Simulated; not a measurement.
# BRh3Ho, r2SCAN: a self-consistent calculation at fixed positions

Program: an electronic-structure code (development build), plane waves with its own PAW datasets. The cell matches entry 1511185 of the Crystallography Open Database, at 0.975 times its volume per atom.

## Input

Lengths are in Å, energies in eV and positions fractional. Keys for the starting density, mixing and convergence are left out.

```yaml
crystal:
  lattice:
    - [4.12470758, 0.0, 0.0]
    - [0.0, 4.12470758, 0.0]
    - [0.0, 0.0, 4.12470758]
  atoms:
    - { symbol: B, position: [0.5, 0.5, 0.5] }
    - { symbol: Rh, position: [0.0, 0.5, 0.5], spin: 1.0 }
    - { symbol: Rh, position: [0.5, 0.0, 0.5], spin: -1.0 }
    - { symbol: Rh, position: [0.5, 0.5, 0.0], spin: 1.0 }
    - { symbol: Ho, position: [0.0, 0.0, 0.0], spin: -4.0 }
kpoints:
  mp_grid: { grid: [5, 5, 5], shift: [0.5, 0.5, 0.5] }
magnetization:
  spin_polarized: true
scf:
  occupations: { method: gaussian, width: 0.0619 }
hamiltonian:
  pseudopotentials: { kind: paw }
  xc: r2scan
basis:
  ecutwfc: 500
```

## Result

- Free energy: -30738.4697 eV per cell, -6147.6939 eV per atom (its zero depends on the PAW datasets)
- Energy extrapolated to zero smearing: -30738.4671 eV per cell
- Valence electrons: 75
- k-points at the start of the run: 63 (the crystal's symmetry wasn't imposed)
- Spin: collinear
- Total spin moment of the cell: about -3.8 μB

Electrons near each atom are the smooth valence density's integral over a sphere (radii in Å: B 1.15, Rh 1.40, Ho 1.40). The spheres may overlap, only waves up to 11 Å⁻¹ are summed, and the values aren't ionic charges. The spin moments are the program's own, from other spheres that don't overlap.

| Atom | Electrons | Spin moment, μB |
|---|---|---|
| B 1 | 3.57 | -0.01 |
| Rh 2 | 16.61 | 0.08 |
| Rh 3 | 16.61 | 0.09 |
| Rh 4 | 16.61 | 0.08 |
| Ho 5 | 18.94 | -3.99 |

Long-wave Fourier components of the smooth valence density, as its integral over the cell times exp(-iG·r), in electrons:

| h k l | d, Å | Re | Im |
|---|---|---|---|
| 0 0 1 | 4.125 | 0.97 | 0.00 |
| 0 1 0 | 4.125 | 0.97 | 0.00 |
| 1 0 0 | 4.125 | 0.97 | 0.00 |
| 0 1 1 | 2.917 | 3.93 | 0.00 |
| 0 1 -1 | 2.917 | 3.94 | 0.00 |
| 1 0 1 | 2.917 | 3.93 | 0.00 |
| 1 0 -1 | 2.917 | 3.93 | 0.00 |
| 1 1 0 | 2.917 | 3.93 | 0.00 |
| 1 -1 0 | 2.917 | 3.93 | 0.00 |
| 1 1 1 | 2.381 | 35.6 | 0.00 |
| 1 1 -1 | 2.381 | 35.6 | 0.00 |
| 1 -1 1 | 2.381 | 35.6 | 0.00 |
| 1 -1 -1 | 2.381 | 35.6 | 0.00 |
| 0 0 2 | 2.062 | 31.0 | 0.00 |

This state isn't known to be the ground state. An open f shell has many self-consistent states, and a run often ends in a higher one.
